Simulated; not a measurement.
# Lu2N6C3, r2SCAN: a self-consistent calculation at fixed positions

Program: an electronic-structure code (development build), plane waves with its own PAW datasets. The cell is strained, with displaced atoms. It was generated, and needn't be a real material.

## Input

Lengths are in Å, energies in eV and positions fractional. Keys for the starting density, mixing and convergence are left out.

```yaml
crystal:
  lattice:
    - [3.086395, 1.832886, 4.913106]
    - [-3.163482, 1.852102, 4.955403]
    - [-0.021902, -3.575879, 4.893882]
  atoms:
    - { symbol: Lu, position: [0.172036, 0.16369, 0.164792] }
    - { symbol: Lu, position: [0.817597, 0.824659, 0.825357] }
    - { symbol: "N", position: [0.825118, 0.409469, 0.034501] }
    - { symbol: "N", position: [0.016061, 0.823286, 0.408431] }
    - { symbol: "N", position: [0.416724, 0.016104, 0.836138] }
    - { symbol: "N", position: [0.010686, 0.625512, 0.160611] }
    - { symbol: "N", position: [0.597545, 0.184399, 0.97951] }
    - { symbol: "N", position: [0.183752, 0.988645, 0.589485] }
    - { symbol: C, position: [0.305452, 0.977139, 0.710384] }
    - { symbol: C, position: [0.71193, 0.281366, 0.993615] }
    - { symbol: C, position: [0.006768, 0.682481, 0.327773] }
kpoints:
  mp_grid: { grid: [4, 4, 4], shift: [0.5, 0.0, 0.0] }
magnetization:
  spin_polarized: false
scf:
  occupations: { method: fermi_dirac }
  lower_state_search: "off"
hamiltonian:
  pseudopotentials: { kind: paw }
  xc: r2scan
basis:
  ecutwfc: 500
```

## Result

- Free energy: -32558.0356 eV per cell, -2959.8214 eV per atom (its zero depends on the PAW datasets)
- Energy extrapolated to zero smearing: -32558.0356 eV per cell
- Valence electrons: 92
- k-points at the start of the run: 32
- Spin: not polarised

Electrons near each atom are the smooth valence density's integral over a sphere (radii in Å: Lu 1.40, N 1.02, C 1.06). The spheres may overlap, only waves up to 11 Å⁻¹ are summed, and the values aren't ionic charges.

| Atom | Electrons |
|---|---|
| Lu 1 | 23.10 |
| Lu 2 | 23.10 |
| N 3 | 5.10 |
| N 4 | 5.49 |
| N 5 | 5.22 |
| N 6 | 5.40 |
| N 7 | 5.51 |
| N 8 | 5.36 |
| C 9 | 4.74 |
| C 10 | 4.89 |
| C 11 | 5.36 |

Long-wave Fourier components of the smooth valence density, as the integral over the cell of the density times exp(-iG·r), in electrons:

| h k l | d, Å | Re | Im |
|---|---|---|---|
| 0 1 0 | 5.126 | 27.5 | 1.59 |
| 1 0 0 | 5.064 | 25.3 | 0.07 |
| 0 0 1 | 5.062 | 27.4 | 0.56 |
| 1 1 1 | 4.920 | -31.7 | -4.45 |
| 1 1 0 | 4.399 | -23.1 | -0.33 |
| 0 1 1 | 4.367 | -21.8 | -1.57 |
| 1 0 1 | 4.333 | -24.8 | -1.99 |
| 0 1 -1 | 3.135 | 23.6 | -19.9 |
| 1 -1 0 | 3.125 | 21.9 | -19.9 |
| 1 0 -1 | 3.119 | 23.4 | 20.3 |
| 1 2 1 | 3.079 | -11.2 | -0.34 |
| 2 1 1 | 3.041 | -7.56 | -2.42 |
| 1 1 2 | 3.029 | -12.3 | -2.19 |
| 1 1 -1 | 2.671 | 3.82 | 1.48 |

This state isn't known to be the ground state.
